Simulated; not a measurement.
# InTl6Zn, a composed functional: a self-consistent calculation at fixed positions

Program: an electronic-structure code (development build), plane waves with its own PAW datasets. The cell is a known structure type with other elements put in, then strained and with its atoms displaced. It was generated, and needn't be a real material.

## Input

Lengths are in Å, energies in eV and positions fractional. Keys for the starting density, mixing and convergence are left out.

```yaml
crystal:
  lattice:
    - [3.317999, 5.699859, 0.0214]
    - [-3.360445, 5.724365, 0.009794]
    - [0.024655, -3.791766, 5.973427]
  atoms:
    - { symbol: In, position: [0.500959, 0.504816, 0.499177] }
    - { symbol: Tl, position: [0.229214, 0.633709, 0.766363] }
    - { symbol: Tl, position: [0.909615, 0.223551, 0.75236] }
    - { symbol: Tl, position: [0.606496, 0.906499, 0.752601] }
    - { symbol: Tl, position: [0.760279, 0.375292, 0.235505] }
    - { symbol: Tl, position: [0.094578, 0.774105, 0.234627] }
    - { symbol: Tl, position: [0.373738, 0.106214, 0.236498] }
    - { symbol: Zn, position: [0.001889, 0.019781, 0.010255] }
kpoints:
  mp_grid: { grid: [4, 3, 3], shift: [0.0, 0.0, 0.5] }
magnetization:
  spin_polarized: false
scf:
  occupations: { method: cold, width: 0.0521 }
  lower_state_search: "off"
hamiltonian:
  pseudopotentials: { kind: paw }
  xc: { exchange: rpbe, correlation: pbe }
basis:
  ecutwfc: 420
```

## Result

- Free energy: -77680.3158 eV per cell, -9710.0395 eV per atom (its zero depends on the PAW datasets)
- Energy extrapolated to zero smearing: -77680.3150 eV per cell
- Valence electrons: 103
- k-points at the start of the run: 19
- Spin: not polarised

Electrons near each atom are the smooth valence density's integral over a sphere (radii in Å: In 1.40, Tl 1.40, Zn 1.40). The spheres may overlap, only waves up to 11 Å⁻¹ are summed, and the values aren't ionic charges.

| Atom | Electrons |
|---|---|
| In 1 | 11.80 |
| Tl 2 | 11.36 |
| Tl 3 | 11.37 |
| Tl 4 | 11.34 |
| Tl 5 | 11.40 |
| Tl 6 | 11.36 |
| Tl 7 | 11.38 |
| Zn 8 | 12.00 |

Long-wave Fourier components of the smooth valence density, as its integral over the cell times exp(-iG·r), in electrons:

| h k l | d, Å | Re | Im |
|---|---|---|---|
| 0 0 1 | 5.984 | 4.09 | -0.68 |
| 0 1 0 | 5.505 | 5.60 | -1.24 |
| 1 0 0 | 5.482 | 3.81 | -1.20 |
| 1 1 -1 | 5.434 | 3.39 | 0.54 |
| 0 1 -1 | 4.863 | 26.6 | -1.54 |
| 1 1 0 | 4.831 | 27.1 | -2.21 |
| 1 0 -1 | 4.827 | 25.3 | -0.62 |
| 1 0 1 | 3.547 | 14.5 | -1.61 |
| 0 1 1 | 3.545 | 12.2 | -0.69 |
| 1 1 -2 | 3.519 | 13.8 | -0.30 |
| 1 -1 0 | 3.339 | -4.47 | 0.27 |
| 1 2 -1 | 3.319 | -5.96 | -1.37 |
| 2 1 -1 | 3.297 | -4.18 | -1.83 |
| 0 1 -2 | 3.051 | -1.82 | 1.57 |

This state isn't known to be the ground state.
